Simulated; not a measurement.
# YO6ReBa2, PBE: a self-consistent calculation at fixed positions

Program: an electronic-structure code (development build), plane waves with its own PAW datasets. The cell is a known structure type with other elements put in, then strained and with its atoms displaced. It was generated, and needn't be a real material.

## Input

Lengths are in Å, energies in eV and positions fractional. Keys for the starting density, mixing and convergence are left out.

```yaml
crystal:
  lattice:
    - [0.017268, 4.215714, 4.230156]
    - [4.268474, -0.033617, 4.281041]
    - [4.272292, 4.270417, -0.037435]
  atoms:
    - { symbol: "Y", position: [0.501137, 0.479074, 0.497958] }
    - { symbol: O, position: [0.745639, 0.277959, 0.203817] }
    - { symbol: O, position: [0.22183, 0.76028, 0.232297] }
    - { symbol: O, position: [0.255867, 0.743966, 0.766674] }
    - { symbol: O, position: [0.696196, 0.286877, 0.783007] }
    - { symbol: O, position: [0.216555, 0.247376, 0.77398] }
    - { symbol: O, position: [0.78798, 0.765582, 0.234209] }
    - { symbol: Re, position: [0.051975, 0.969266, 0.972239] }
    - { symbol: Ba, position: [0.267792, 0.276934, 0.232429] }
    - { symbol: Ba, position: [0.746177, 0.742311, 0.765764] }
kpoints:
  mp_grid: { grid: [4, 4, 4], shift: [0.0, 0.0, 0.0] }
magnetization:
  spin_polarized: false
scf:
  occupations: { method: fermi_dirac }
  lower_state_search: "off"
hamiltonian:
  pseudopotentials: { kind: paw }
  xc: pbe
basis:
  ecutwfc: 420
```

## Result

- Free energy: -30029.8382 eV per cell, -3002.9838 eV per atom (its zero depends on the PAW datasets)
- Energy extrapolated to zero smearing: -30029.7116 eV per cell
- Valence electrons: 82
- k-points at the start of the run: 36
- Spin: not polarised

Electrons near each atom are the smooth valence density's integral over a sphere (radii in Å: Y 1.40, O 0.95, Re 1.40, Ba 1.40). The spheres may overlap, only waves up to 11 Å⁻¹ are summed, and the values aren't ionic charges.

| Atom | Electrons |
|---|---|
| Y 1 | 9.26 |
| O 2 | 5.64 |
| O 3 | 5.74 |
| O 4 | 5.76 |
| O 5 | 5.64 |
| O 6 | 5.72 |
| O 7 | 5.64 |
| Re 8 | 14.29 |
| Ba 9 | 7.38 |
| Ba 10 | 7.36 |

Long-wave Fourier components of the smooth valence density, as its integral over the cell times exp(-iG·r), in electrons:

| h k l | d, Å | Re | Im |
|---|---|---|---|
| 0 0 1 | 4.962 | 10.0 | 1.90 |
| 0 1 0 | 4.956 | 0.50 | 1.26 |
| 1 1 1 | 4.904 | 9.36 | -0.68 |
| 1 0 0 | 4.878 | 3.25 | -3.56 |
| 1 1 0 | 4.274 | 17.7 | 1.59 |
| 0 1 1 | 4.262 | 16.1 | 2.52 |
| 1 0 1 | 4.259 | 17.0 | -2.87 |
| 0 1 -1 | 3.049 | 11.0 | -0.02 |
| 1 2 1 | 3.023 | 10.7 | 3.03 |
| 1 1 2 | 3.020 | 11.8 | -0.14 |
| 1 0 -1 | 3.013 | 10.1 | -0.89 |
| 1 -1 0 | 3.005 | 10.9 | -8.58 |
| 2 1 1 | 2.986 | 11.5 | -4.43 |
| 1 2 0 | 2.591 | -0.96 | -0.46 |

This state isn't known to be the ground state.
